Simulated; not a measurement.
# Pd3Na2, PBEsol with spin-orbit coupling: a self-consistent calculation at fixed positions

Program: an electronic-structure code (development build), plane waves with its own PAW datasets. The cell is a known structure type with other elements put in, at an estimated volume. It was generated, and needn't be a real material.

## Input

Lengths are in Å, energies in eV and positions fractional. Keys for the starting density, mixing and convergence are left out.

```yaml
crystal:
  lattice:
    - [0.0, 4.765741, 0.0]
    - [4.189597, 0.0, 0.0]
    - [2.094798, 2.382871, -4.298741]
  atoms:
    - { symbol: Pd, position: [0.0, 0.0, 0.0], spin: 1, spin_axis: [0.39208, 0.446, -0.80459] }
    - { symbol: Pd, position: [0.2536, 0.5, 0.0], spin: 1, spin_axis: [0.39208, 0.446, -0.80459] }
    - { symbol: Pd, position: [0.7464, 0.5, 0.0], spin: 1, spin_axis: [0.39208, 0.446, -0.80459] }
    - { symbol: Na, position: [0.697, 0.197, 0.606] }
    - { symbol: Na, position: [0.303, 0.803, 0.394] }
kpoints:
  mp_grid: { grid: [4, 5, 4], shift: [0.0, 0.0, 0.0] }
magnetization:
  noncollinear: true
  spin_orbit: true
scf:
  occupations: { method: fermi_dirac }
hamiltonian:
  pseudopotentials: { kind: paw_fr }
  xc: pbesol
basis:
  ecutwfc: 420
```

## Result

- Free energy: -23676.6382 eV per cell, -4735.3276 eV per atom (its zero depends on the PAW datasets)
- Energy extrapolated to zero smearing: -23676.6100 eV per cell
- Valence electrons: 72
- k-points at the start of the run: 42
- Spin: spinor wavefunctions, with every site's spin moment under 0.01 μB

Electrons near each atom are the smooth valence density's integral over a sphere (radii in Å: Pd 1.40, Na 1.40). The spheres may overlap, only waves up to 11 Å⁻¹ are summed, and the values aren't ionic charges.

| Atom | Electrons |
|---|---|
| Pd 1 | 17.66 |
| Pd 2 | 17.72 |
| Pd 3 | 17.72 |
| Na 4 | 8.46 |
| Na 5 | 8.46 |

Long-wave Fourier components of the smooth valence density, as its integral over the cell times exp(-iG·r), in electrons:

| h k l | d, Å | Re | Im |
|---|---|---|---|
| 0 0 1 | 4.299 | 31.4 | 0.00 |
| 1 0 1 | 4.168 | 8.70 | 0.00 |
| 1 0 0 | 4.168 | 8.70 | 0.00 |
| 0 1 0 | 3.766 | -8.76 | 0.00 |
| 0 1 1 | 3.766 | -8.76 | 0.00 |
| 1 1 1 | 3.147 | -0.95 | 0.00 |
| 1 -1 0 | 3.147 | -0.95 | 0.00 |
| 1 -1 1 | 2.539 | 20.1 | 0.00 |
| 1 1 0 | 2.539 | 20.1 | 0.00 |
| 1 1 2 | 2.539 | 20.1 | 0.00 |
| 1 -1 -1 | 2.539 | 20.1 | 0.00 |
| 1 0 2 | 2.456 | 19.3 | 0.00 |
| 1 0 -1 | 2.456 | 19.3 | 0.00 |
| 2 0 1 | 2.383 | 2.56 | 0.00 |

This state isn't known to be the ground state.
